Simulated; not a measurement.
# GeI3F, PBE: a self-consistent calculation at fixed positions

Program: an electronic-structure code (development build), plane waves with its own PAW datasets. The cell is a crystal's, with a point defect. It was generated, and needn't be a real material.

## Input

Lengths are in Å, energies in eV and positions fractional. Keys for the starting density, mixing and convergence are left out.

```yaml
crystal:
  lattice:
    - [5.836397, 0.069376, 0.011051]
    - [0.069376, 5.759727, 0.012124]
    - [0.011051, 0.012124, 5.69636]
  atoms:
    - { symbol: Ge, position: [0.977517, 0.998533, 0.000573] }
    - { symbol: I, position: [0.270977, 0.25269, 0.226444] }
    - { symbol: F, position: [0.740489, 0.760841, 0.275378] }
    - { symbol: I, position: [0.2396, 0.731337, 0.760044] }
    - { symbol: I, position: [0.759771, 0.245453, 0.766285] }
kpoints:
  mp_grid: { grid: [3, 3, 3], shift: [0.5, 0.0, 0.5] }
magnetization:
  spin_polarized: false
scf:
  occupations: { method: gaussian, width: 0.0113 }
  lower_state_search: "off"
hamiltonian:
  pseudopotentials: { kind: paw }
  xc: pbe
basis:
  ecutwfc: 420
```

## Result

- Free energy: -27640.6973 eV per cell, -5528.1395 eV per atom (its zero depends on the PAW datasets)
- Energy extrapolated to zero smearing: -27640.6973 eV per cell
- Valence electrons: 72
- k-points at the start of the run: 14
- Spin: not polarised

Electrons near each atom are the smooth valence density's integral over a sphere (radii in Å: Ge 1.40, I 1.40, F 0.96). The spheres may overlap, only waves up to 11 Å⁻¹ are summed, and the values aren't ionic charges.

| Atom | Electrons |
|---|---|
| Ge 1 | 12.86 |
| I 2 | 15.04 |
| F 3 | 6.52 |
| I 4 | 15.06 |
| I 5 | 15.13 |

Long-wave Fourier components of the smooth valence density, as its integral over the cell times exp(-iG·r), in electrons:

| h k l | d, Å | Re | Im |
|---|---|---|---|
| 1 0 0 | 5.835 | 11.7 | -6.01 |
| 0 1 0 | 5.758 | 11.2 | -7.67 |
| 0 0 1 | 5.696 | 15.6 | 7.71 |
| 1 1 0 | 4.149 | 16.9 | 5.34 |
| 1 0 1 | 4.084 | 4.63 | 2.77 |
| 1 0 -1 | 4.068 | 16.6 | -4.43 |
| 0 1 1 | 4.058 | 4.51 | -4.55 |
| 1 -1 0 | 4.051 | 4.42 | 2.60 |
| 0 1 -1 | 4.041 | 16.7 | -2.03 |
| 1 1 1 | 3.363 | 11.2 | 40.2 |
| 1 1 -1 | 3.345 | 11.3 | -36.6 |
| 1 -1 -1 | 3.301 | 10.9 | 39.2 |
| 1 -1 1 | 3.300 | 6.74 | -36.8 |
| 2 0 0 | 2.918 | -25.4 | 4.36 |

This state isn't known to be the ground state.
